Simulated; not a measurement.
# IAs4O6K, r2SCAN: a self-consistent calculation at fixed positions

Program: an electronic-structure code (development build), plane waves with its own PAW datasets. The cell is disordered. It was generated, and needn't be a real material.

## Input

Lengths are in Å, energies in eV and positions fractional. Keys for the starting density, mixing and convergence are left out.

```yaml
crystal:
  lattice:
    - [6.295821, 0.198154, 0.400485]
    - [-0.488856, 6.40423, -0.589812]
    - [1.174749, -0.022011, 6.049314]
  atoms:
    - { symbol: I, position: [0.622425, 0.872216, 0.583943] }
    - { symbol: As, position: [0.301633, 0.304848, 0.196962] }
    - { symbol: As, position: [0.887518, 0.479808, 0.481447] }
    - { symbol: As, position: [0.160714, 0.700525, 0.739993] }
    - { symbol: As, position: [0.154982, 0.908939, 0.356989] }
    - { symbol: O, position: [0.660182, 0.510747, 0.876997] }
    - { symbol: O, position: [0.488952, 0.489095, 0.476468] }
    - { symbol: O, position: [0.506681, 0.261023, 0.720767] }
    - { symbol: O, position: [0.591294, 0.67081, 0.201535] }
    - { symbol: O, position: [0.33285, 0.64864, 0.04555] }
    - { symbol: O, position: [0.932047, 0.635599, 0.119428] }
    - { symbol: K, position: [0.826136, 0.102208, 0.054019] }
kpoints:
  mp_grid: { grid: [3, 3, 3], shift: [0.5, 0.5, 0.0] }
magnetization:
  spin_polarized: false
scf:
  occupations: { method: fermi_dirac }
  lower_state_search: "off"
hamiltonian:
  pseudopotentials: { kind: paw }
  xc: r2scan
basis:
  ecutwfc: 500
```

## Result

- Free energy: -31914.1546 eV per cell, -2659.5129 eV per atom (its zero depends on the PAW datasets)
- Energy extrapolated to zero smearing: -31914.0191 eV per cell
- Valence electrons: 122
- k-points at the start of the run: 14
- Spin: not polarised

Electrons near each atom are the smooth valence density's integral over a sphere (radii in Å: I 1.40, As 1.40, O 0.95, K 1.40). The spheres may overlap, only waves up to 11 Å⁻¹ are summed, and the values aren't ionic charges.

| Atom | Electrons |
|---|---|
| I 1 | 14.90 |
| As 2 | 13.43 |
| As 3 | 13.48 |
| As 4 | 13.48 |
| As 5 | 13.52 |
| O 6 | 5.23 |
| O 7 | 5.28 |
| O 8 | 5.23 |
| O 9 | 5.21 |
| O 10 | 5.29 |
| O 11 | 5.29 |
| K 12 | 7.80 |

Long-wave Fourier components of the smooth valence density, as the integral over the cell of the density times exp(-iG·r), in electrons:

| h k l | d, Å | Re | Im |
|---|---|---|---|
| 0 1 0 | 6.410 | -15.7 | 19.9 |
| 1 0 0 | 6.106 | -3.28 | -4.28 |
| 0 0 1 | 5.934 | -14.8 | -8.42 |
| 1 0 1 | 4.909 | -11.3 | -12.6 |
| 0 1 -1 | 4.585 | 7.15 | -7.75 |
| 1 -1 0 | 4.475 | -1.17 | -9.28 |
| 1 1 0 | 4.369 | 2.37 | 4.46 |
| 0 1 1 | 4.156 | -13.0 | -9.79 |
| 1 -1 1 | 4.102 | 5.67 | -13.7 |
| 1 0 -1 | 3.808 | 9.33 | 1.44 |
| 1 1 1 | 3.721 | 0.84 | 15.3 |
| 1 1 -1 | 3.346 | 19.7 | 6.57 |
| 1 -1 -1 | 3.207 | 9.68 | 27.4 |
| 0 2 0 | 3.205 | -0.87 | 6.31 |

This state isn't known to be the ground state.
